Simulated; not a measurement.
# RuTi, a composed functional: a self-consistent calculation at fixed positions

Program: an electronic-structure code (development build), plane waves with its own PAW datasets. The cell is strained, with displaced atoms. It was generated, and needn't be a real material.

## Input

Lengths are in Å, energies in eV and positions fractional. Keys for the starting density, mixing and convergence are left out.

```yaml
crystal:
  lattice:
    - [3.002839, -0.002072, -0.009277]
    - [-0.002072, 3.000787, -0.007842]
    - [-0.009277, -0.007842, 2.995345]
  atoms:
    - { symbol: Ru, position: [0.995441, 0.001471, 0.005194] }
    - { symbol: Ti, position: [0.484018, 0.466412, 0.488161] }
kpoints:
  mp_grid: { grid: [6, 6, 6], shift: [0.5, 0.5, 0.0] }
magnetization:
  spin_polarized: false
scf:
  occupations: { method: fermi_dirac }
  lower_state_search: "off"
hamiltonian:
  pseudopotentials: { kind: paw }
  xc: { exchange: { slater: 0.42, rpw86: 0.58 }, correlation: pbe }
basis:
  ecutwfc: 420
```

## Result

- Free energy: -8315.2634 eV per cell, -4157.6317 eV per atom (its zero depends on the PAW datasets)
- Energy extrapolated to zero smearing: -8315.2581 eV per cell
- Valence electrons: 28
- k-points at the start of the run: 108
- Spin: not polarised

Electrons near each atom are the smooth valence density's integral over a sphere (radii in Å: Ru 1.40, Ti 1.40). The spheres may overlap, only waves up to 11 Å⁻¹ are summed, and the values aren't ionic charges.

| Atom | Electrons |
|---|---|
| Ru 1 | 15.49 |
| Ti 2 | 11.49 |

Long-wave Fourier components of the smooth valence density, as its integral over the cell times exp(-iG·r), in electrons:

| h k l | d, Å | Re | Im |
|---|---|---|---|
| 1 0 0 | 3.003 | 2.38 | -0.46 |
| 0 1 0 | 3.001 | 2.51 | -1.64 |
| 0 0 1 | 2.995 | 2.37 | -0.87 |
| 1 0 -1 | 2.127 | 11.5 | 0.52 |
| 0 1 -1 | 2.126 | 11.4 | 0.85 |
| 1 -1 0 | 2.124 | 11.4 | -0.33 |
| 1 1 0 | 2.121 | 11.2 | 1.69 |
| 0 1 1 | 2.114 | 11.2 | 1.17 |
| 1 0 1 | 2.114 | 11.3 | 0.86 |
| 1 1 -1 | 1.738 | 0.57 | -0.69 |
| 1 -1 -1 | 1.733 | 0.52 | 1.02 |
| 1 -1 1 | 1.732 | 0.46 | 0.16 |
| 1 1 1 | 1.724 | 0.73 | -1.50 |
| 2 0 0 | 1.501 | 5.95 | 0.77 |

This state isn't known to be the ground state.
